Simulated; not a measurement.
# RuSr2H6Na6S3, PBE: a self-consistent calculation at fixed positions

Program: an electronic-structure code (development build), plane waves with its own PAW datasets. The cell is a stack of two films. It was generated, and needn't be a real material.

## Input

Lengths are in Å, energies in eV and positions fractional. Keys for the starting density, mixing and convergence are left out.

```yaml
crystal:
  lattice:
    - [4.969521, 0.005328, 0.012949]
    - [2.489374, 4.275037, 0.015595]
    - [0.039868, 0.032424, 15.071954]
  atoms:
    - { symbol: Ru, position: [0.404437, 0.197876, 0.281599] }
    - { symbol: Sr, position: [0.409586, 0.186412, 0.042859] }
    - { symbol: Sr, position: [0.093565, 0.823728, 0.212666] }
    - { symbol: H, position: [0.550234, 0.337156, 0.216189] }
    - { symbol: H, position: [0.958966, 0.117176, 0.033519] }
    - { symbol: H, position: [0.923757, 0.694309, 0.029985] }
    - { symbol: H, position: [0.571441, 0.889162, 0.209055] }
    - { symbol: H, position: [0.376543, 0.709344, 0.038769] }
    - { symbol: H, position: [0.135738, 0.324986, 0.207719] }
    - { symbol: Na, position: [0.310169, 0.199291, 0.430762] }
    - { symbol: Na, position: [0.646594, 0.538623, 0.642011] }
    - { symbol: Na, position: [0.999118, 0.850106, 0.860138] }
    - { symbol: Na, position: [0.992978, 0.858751, 0.533384] }
    - { symbol: Na, position: [0.325071, 0.174976, 0.762471] }
    - { symbol: Na, position: [0.623962, 0.515305, 0.97118] }
    - { symbol: S, position: [0.980782, 0.845674, 0.375654] }
    - { symbol: S, position: [0.337244, 0.186282, 0.591135] }
    - { symbol: S, position: [0.657085, 0.501156, 0.799907] }
kpoints:
  mp_grid: { grid: [4, 4, 2], shift: [0.5, 0.0, 0.5] }
magnetization:
  spin_polarized: false
scf:
  occupations: { method: methfessel_paxton, width: 0.0273 }
  lower_state_search: "off"
hamiltonian:
  pseudopotentials: { kind: paw }
  xc: pbe
basis:
  ecutwfc: 420
```

## Result

- Free energy: -24691.6232 eV per cell, -1371.7568 eV per atom (its zero depends on the PAW datasets)
- Energy extrapolated to zero smearing: -24691.6232 eV per cell
- Valence electrons: 114
- k-points at the start of the run: 16
- Spin: not polarised

Electrons near each atom are the smooth valence density's integral over a sphere (radii in Å: Ru 1.40, Sr 1.40, H 0.66, Na 1.40, S 1.32). The spheres may overlap, only waves up to 11 Å⁻¹ are summed, and the values aren't ionic charges.

| Atom | Electrons |
|---|---|
| Ru 1 | 15.46 |
| Sr 2 | 8.07 |
| Sr 3 | 8.24 |
| H 4 | 0.74 |
| H 5 | 0.64 |
| H 6 | 0.62 |
| H 7 | 0.67 |
| H 8 | 0.71 |
| H 9 | 0.73 |
| Na 10 | 8.63 |
| Na 11 | 8.41 |
| Na 12 | 8.23 |
| Na 13 | 8.41 |
| Na 14 | 8.34 |
| Na 15 | 8.86 |
| S 16 | 5.36 |
| S 17 | 5.33 |
| S 18 | 5.32 |

Long-wave Fourier components of the smooth valence density, as its integral over the cell times exp(-iG·r), in electrons:

| h k l | d, Å | Re | Im |
|---|---|---|---|
| 0 0 1 | 15.072 | -2.40 | -4.07 |
| 0 0 2 | 7.536 | -6.42 | 5.62 |
| 0 0 3 | 5.024 | 5.34 | 10.8 |
| 1 1 0 | 4.300 | -7.86 | 14.7 |
| 1 0 0 | 4.292 | -11.6 | -15.6 |
| 0 1 0 | 4.272 | 9.11 | -11.3 |
| 1 1 1 | 4.142 | 26.5 | 2.47 |
| 1 0 1 | 4.130 | -19.5 | 9.21 |
| 1 1 -1 | 4.128 | -8.19 | -13.5 |
| 1 0 -1 | 4.125 | 8.60 | 6.58 |
| 0 1 1 | 4.115 | -15.6 | -8.45 |
| 0 1 -1 | 4.106 | -1.15 | 15.4 |
| 0 0 4 | 3.768 | 15.5 | -10.4 |
| 1 1 2 | 3.745 | -1.17 | -5.33 |

This state isn't known to be the ground state.
